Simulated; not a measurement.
# Be3P3Ti3, PBE0: a self-consistent calculation at fixed positions

Program: an electronic-structure code (development build), plane waves with its own PAW datasets. The cell is a known structure type with other elements put in, then strained and with its atoms displaced. It was generated, and needn't be a real material.

## Input

Lengths are in Å, energies in eV and positions fractional. Keys for the starting density, mixing and convergence are left out.

```yaml
crystal:
  lattice:
    - [6.098878, -0.237203, -0.095536]
    - [-3.254863, 5.431161, 0.032007]
    - [-0.049107, -0.009355, 3.110939]
  atoms:
    - { symbol: Be, position: [0.256746, 0.971452, 0.986749] }
    - { symbol: Be, position: [0.744347, 0.735537, 0.985988] }
    - { symbol: Be, position: [0.988291, 0.237764, 0.00528] }
    - { symbol: P, position: [0.341512, 0.678948, 0.98418] }
    - { symbol: P, position: [0.65299, 0.313677, 0.05212] }
    - { symbol: Ti, position: [0.570883, 0.967959, 0.467545] }
    - { symbol: Ti, position: [0.428, 0.413471, 0.510086] }
    - { symbol: Ti, position: [0.007711, 0.578815, 0.563623] }
    - { symbol: P, position: [0.984747, 0.992826, 0.452853] }
kpoints:
  mp_grid: { grid: [2, 2, 4], shift: [0, 0, 0] }
magnetization:
  spin_polarized: false
scf:
  occupations: { method: fermi_dirac, width: 0.014 }
hamiltonian:
  pseudopotentials: { kind: paw }
  xc: pbe0
basis:
  ecutwfc: 420
```

## Result

The hybrid ran on the mesh above. Its free energy and density were then corrected to a 4×4×6 mesh, by adding the change that a PBE run showed between the two meshes.

- Free energy: -10049.0588 eV per cell, -1116.5621 eV per atom (its zero depends on the PAW datasets)
- Valence electrons: 57
- k-points at the start of the run: 12
- Spin: not polarised

Electrons near each atom are the smooth valence density's integral over a sphere (radii in Å: Be 1.31, P 1.39, Ti 1.40). The spheres may overlap, only waves up to 11 Å⁻¹ are summed, and the values aren't ionic charges.

| Atom | Electrons |
|---|---|
| Be 1 | 2.45 |
| Be 2 | 2.52 |
| Be 3 | 2.35 |
| P 4 | 5.64 |
| P 5 | 5.30 |
| Ti 6 | 11.78 |
| Ti 7 | 11.38 |
| Ti 8 | 11.53 |
| P 9 | 5.14 |

Long-wave Fourier components of the smooth valence density, as its integral over the cell times exp(-iG·r), in electrons:

| h k l | d, Å | Re | Im |
|---|---|---|---|
| 1 -1 0 | 5.462 | -6.30 | 0.98 |
| 0 1 0 | 5.300 | -5.60 | 1.98 |
| 1 0 0 | 5.108 | -7.20 | -0.16 |
| 1 -2 0 | 3.164 | -1.77 | 15.3 |
| 0 0 1 | 3.110 | -18.0 | 0.97 |
| 2 -1 0 | 3.041 | -5.41 | -10.3 |
| 1 1 0 | 2.957 | -4.50 | 10.7 |
| 1 -1 -1 | 2.731 | 0.15 | 0.37 |
| 2 -2 0 | 2.731 | 12.5 | -2.17 |
| 1 0 -1 | 2.693 | 1.87 | -3.06 |
| 0 1 -1 | 2.691 | 4.04 | 3.60 |
| 1 -1 1 | 2.674 | 3.30 | -1.76 |
| 0 1 1 | 2.673 | 1.32 | -4.99 |
| 0 2 0 | 2.650 | 11.8 | 3.01 |

This state isn't known to be the ground state.
